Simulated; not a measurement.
# Bi4Br4S4, PBE: a self-consistent calculation at fixed positions

Program: an electronic-structure code (development build), plane waves with its own PAW datasets. The cell is a known structure type with other elements put in, at an estimated volume. It was generated, and needn't be a real material.

## Input

Lengths are in Å, energies in eV and positions fractional. Keys for the starting density, mixing and convergence are left out.

```yaml
crystal:
  lattice:
    - [8.0617, 0.0, 0.0]
    - [0.0, 9.672134, 0.0]
    - [0.0, 0.0, 3.945087]
  atoms:
    - { symbol: Bi, position: [0.13, 0.127, 0.25] }
    - { symbol: Bi, position: [0.87, 0.873, 0.75] }
    - { symbol: Bi, position: [0.63, 0.373, 0.25] }
    - { symbol: Bi, position: [0.37, 0.627, 0.75] }
    - { symbol: Br, position: [0.48, 0.82, 0.25] }
    - { symbol: Br, position: [0.52, 0.18, 0.75] }
    - { symbol: Br, position: [0.98, 0.68, 0.25] }
    - { symbol: Br, position: [0.02, 0.32, 0.75] }
    - { symbol: S, position: [0.825, 0.04, 0.25] }
    - { symbol: S, position: [0.175, 0.96, 0.75] }
    - { symbol: S, position: [0.325, 0.46, 0.25] }
    - { symbol: S, position: [0.675, 0.54, 0.75] }
kpoints:
  mp_grid: { grid: [3, 2, 5], shift: [0.5, 0.0, 0.0] }
magnetization:
  spin_polarized: false
scf:
  occupations: { method: gaussian, width: 0.0327 }
  lower_state_search: "off"
hamiltonian:
  pseudopotentials: { kind: paw }
  xc: pbe
basis:
  ecutwfc: 420
```

## Result

- Free energy: -64331.7077 eV per cell, -5360.9756 eV per atom (its zero depends on the PAW datasets)
- Energy extrapolated to zero smearing: -64331.7077 eV per cell
- Valence electrons: 112
- k-points at the start of the run: 12
- Spin: not polarised

Electrons near each atom are the smooth valence density's integral over a sphere (radii in Å: Bi 1.40, Br 1.40, S 1.32). The spheres may overlap, only waves up to 11 Å⁻¹ are summed, and the values aren't ionic charges.

| Atom | Electrons |
|---|---|
| Bi 1 | 12.77 |
| Bi 2 | 12.77 |
| Bi 3 | 12.77 |
| Bi 4 | 12.77 |
| Br 5 | 6.10 |
| Br 6 | 6.10 |
| Br 7 | 6.10 |
| Br 8 | 6.10 |
| S 9 | 5.40 |
| S 10 | 5.40 |
| S 11 | 5.40 |
| S 12 | 5.40 |

Long-wave Fourier components of the smooth valence density, as its integral over the cell times exp(-iG·r), in electrons:

| h k l | d, Å | Re | Im |
|---|---|---|---|
| 1 1 0 | 6.193 | 22.9 | 0.00 |
| 1 -1 0 | 6.193 | 22.9 | 0.00 |
| 0 2 0 | 4.836 | 1.44 | 0.00 |
| 1 2 0 | 4.147 | -21.3 | 0.00 |
| 1 -2 0 | 4.147 | 21.3 | 0.00 |
| 2 0 0 | 4.031 | 5.23 | 0.00 |
| 2 1 0 | 3.721 | -27.9 | 0.00 |
| 2 -1 0 | 3.721 | 27.9 | 0.00 |
| 0 1 1 | 3.653 | -16.2 | 0.00 |
| 0 1 -1 | 3.653 | 16.2 | 0.00 |
| 1 1 1 | 3.327 | -7.64 | 0.00 |
| 1 1 -1 | 3.327 | 7.64 | 0.00 |
| 1 -1 1 | 3.327 | -7.64 | 0.00 |
| 1 -1 -1 | 3.327 | 7.64 | 0.00 |

This state isn't known to be the ground state.
